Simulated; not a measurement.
# Be2, PBE: a self-consistent calculation at fixed positions

Program: an electronic-structure code (development build), plane waves with its own PAW datasets. The cell is strained, with displaced atoms. It was generated, and needn't be a real material.

## Input

Lengths are in Å, energies in eV and positions fractional. Keys for the starting density, mixing and convergence are left out.

```yaml
crystal:
  lattice:
    - [1.173063, 2.008757, -0.001144]
    - [-1.14106, 1.99028, -0.017484]
    - [0.025606, -0.016854, 3.621174]
  atoms:
    - { symbol: Be, position: [0.339184, 0.29806, 0.258717] }
    - { symbol: Be, position: [0.627126, 0.719081, 0.754765] }
kpoints:
  mp_grid: { grid: [9, 9, 5], shift: [0.0, 0.5, 0.5] }
magnetization:
  spin_polarized: false
scf:
  occupations: { method: fermi_dirac }
  lower_state_search: "off"
hamiltonian:
  pseudopotentials: { kind: paw }
  xc: pbe
basis:
  ecutwfc: 420
```

## Result

- Free energy: -185.4478 eV per cell, -92.7239 eV per atom (its zero depends on the PAW datasets)
- Energy extrapolated to zero smearing: -185.4440 eV per cell
- Valence electrons: 4
- k-points at the start of the run: 203
- Spin: not polarised

Electrons near each atom are the smooth valence density's integral over a sphere (radii in Å: Be 1.31). The spheres may overlap, only waves up to 11 Å⁻¹ are summed, and the values aren't ionic charges.

| Atom | Electrons |
|---|---|
| Be 1 | 2.27 |
| Be 2 | 2.27 |

Long-wave Fourier components of the smooth valence density, as its integral over the cell times exp(-iG·r), in electrons:

| h k l | d, Å | Re | Im |
|---|---|---|---|
| 0 0 1 | 3.621 | -0.03 | 0.00 |
| 1 0 0 | 2.017 | -0.12 | -0.01 |
| 1 1 0 | 1.999 | -0.10 | -0.01 |
| 0 1 0 | 1.989 | -0.04 | 0.00 |
| 0 0 2 | 1.810 | 0.06 | -0.01 |
| 1 0 1 | 1.768 | 0.07 | 0.00 |
| 1 1 -1 | 1.757 | 0.08 | 0.01 |
| 1 0 -1 | 1.756 | -0.07 | -0.01 |
| 0 1 -1 | 1.756 | -0.09 | 0.00 |
| 1 1 1 | 1.743 | -0.08 | 0.00 |
| 0 1 1 | 1.731 | 0.10 | -0.01 |
| 1 0 2 | 1.352 | -0.05 | 0.00 |
| 1 1 -2 | 1.348 | -0.05 | -0.01 |
| 1 0 -2 | 1.342 | -0.05 | -0.01 |

This state isn't known to be the ground state.
